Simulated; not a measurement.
# K, PBE: a self-consistent calculation at fixed positions

Program: an electronic-structure code (development build), plane waves with its own PAW datasets. The system is an isolated atom, molecule or cluster in a periodic box.

## Input

Lengths are in Å, energies in eV and positions fractional. Keys for the starting density, mixing and convergence are left out.

```yaml
crystal:
  lattice:
    - [7.260223, 0.0, 0.0]
    - [0.0, 8.703003, 0.0]
    - [0.0, 0.0, 7.052125]
  atoms:
    - { symbol: K, position: [0.123354, 0.732362, 0.884146] }
kpoints:
  mp_grid: { grid: [1, 1, 1], shift: [0.0, 0.0, 0.0] }
magnetization:
  spin_polarized: false
scf:
  occupations: { method: fermi_dirac }
  lower_state_search: "off"
hamiltonian:
  pseudopotentials: { kind: paw }
  xc: pbe
basis:
  ecutwfc: 420
```

## Result

- Free energy: -1537.3930 eV per cell, -1537.3930 eV per atom (its zero depends on the PAW datasets)
- Energy extrapolated to zero smearing: -1537.3237 eV per cell
- Valence electrons: 9
- k-points at the start of the run: 1
- Spin: not polarised

Electrons near each atom are the smooth valence density's integral over a sphere (radii in Å: K 1.40). The spheres may overlap, only waves up to 11 Å⁻¹ are summed, and the values aren't ionic charges.

| Atom | Electrons |
|---|---|
| K 1 | 7.77 |

Long-wave Fourier components of the smooth valence density, as its integral over the cell times exp(-iG·r), in electrons:

| h k l | d, Å | Re | Im |
|---|---|---|---|
| 0 1 0 | 8.703 | -0.89 | 7.97 |
| 1 0 0 | 7.260 | 5.44 | -5.33 |
| 0 0 1 | 7.052 | 5.64 | 5.02 |
| 1 1 0 | 5.575 | 4.38 | 5.59 |
| 1 -1 0 | 5.575 | -5.50 | -4.49 |
| 0 1 1 | 5.479 | -5.24 | 4.71 |
| 0 1 -1 | 5.479 | 4.08 | 5.75 |
| 1 0 1 | 5.059 | 6.82 | -0.32 |
| 1 0 -1 | 5.059 | 0.46 | -6.82 |
| 1 1 1 | 4.373 | -0.41 | 6.43 |
| 1 1 -1 | 4.373 | 6.34 | 1.15 |
| 1 -1 1 | 4.373 | -1.01 | -6.37 |
| 1 -1 -1 | 4.373 | -6.44 | 0.28 |
| 0 2 0 | 4.351 | -6.33 | -1.43 |

This state isn't known to be the ground state.
